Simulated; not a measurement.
# CrF6K2Na, BLYP: a self-consistent calculation at fixed positions

Program: an electronic-structure code (development build), plane waves with its own PAW datasets. The cell is a slab in vacuum. It was generated, and needn't be a real material.

## Input

Lengths are in Å, energies in eV and positions fractional. Keys for the starting density, mixing and convergence are left out.

```yaml
crystal:
  lattice:
    - [5.901186, 0.0, 0.0]
    - [0.124069, 5.704512, 0.0]
    - [0.0, 0.0, 19.51376044]
  atoms:
    - { symbol: Cr, position: [0.870536, 0.131459, 0.45056353] }
    - { symbol: F, position: [0.131578, 0.369016, 0.45047234] }
    - { symbol: F, position: [0.671401, 0.36584, 0.44969105] }
    - { symbol: F, position: [0.664392, 0.908558, 0.43559006] }
    - { symbol: F, position: [0.126171, 0.920172, 0.44845299] }
    - { symbol: F, position: [0.934364, 0.138149, 0.54391897] }
    - { symbol: F, position: [0.407003, 0.670423, 0.56440995] }
    - { symbol: K, position: [0.953736, 0.620322, 0.54420487] }
    - { symbol: K, position: [0.412299, 0.136415, 0.54457867] }
    - { symbol: Na, position: [0.376589, 0.623393, 0.45122241] }
kpoints:
  mp_grid: { grid: [3, 3, 1], shift: [0.5, 0.0, 0.0] }
magnetization:
  spin_polarized: false
scf:
  occupations: { method: gaussian, width: 0.0319 }
  lower_state_search: "off"
hamiltonian:
  pseudopotentials: { kind: paw }
  xc: blyp
efield:
  axis: 3
  dipole_correction: true
basis:
  ecutwfc: 420
```

## Result

- Free energy: -12834.1541 eV per cell, -1283.4154 eV per atom (its zero depends on the PAW datasets)
- Energy extrapolated to zero smearing: -12834.1353 eV per cell
- Valence electrons: 83
- k-points at the start of the run: 5
- Spin: not polarised

Electrons near each atom are the smooth valence density's integral over a sphere (radii in Å: Cr 1.40, F 0.96, K 1.40, Na 1.40). The spheres may overlap, only waves up to 11 Å⁻¹ are summed, and the values aren't ionic charges.

| Atom | Electrons |
|---|---|
| Cr 1 | 14.54 |
| F 2 | 6.71 |
| F 3 | 6.75 |
| F 4 | 6.72 |
| F 5 | 6.71 |
| F 6 | 6.71 |
| F 7 | 6.66 |
| K 8 | 7.84 |
| K 9 | 7.82 |
| Na 10 | 8.52 |

Long-wave Fourier components of the smooth valence density, as its integral over the cell times exp(-iG·r), in electrons:

| h k l | d, Å | Re | Im |
|---|---|---|---|
| 0 0 1 | 19.514 | -78.0 | -6.71 |
| 0 0 2 | 9.757 | 64.1 | 12.5 |
| 0 0 3 | 6.505 | -43.8 | -16.5 |
| 1 0 0 | 5.900 | 6.48 | 2.15 |
| 0 1 0 | 5.705 | 5.40 | -5.85 |
| 1 0 1 | 5.647 | -3.23 | -3.76 |
| 1 0 -1 | 5.647 | -9.69 | -0.20 |
| 0 1 1 | 5.475 | -7.46 | 3.60 |
| 0 1 -1 | 5.475 | -2.59 | 8.17 |
| 1 0 2 | 5.049 | 0.64 | 4.68 |
| 1 0 -2 | 5.049 | 12.1 | -1.63 |
| 0 1 2 | 4.925 | 8.39 | -1.99 |
| 0 1 -2 | 4.925 | -0.41 | -9.90 |
| 0 0 4 | 4.878 | 20.5 | 18.4 |

This state isn't known to be the ground state.
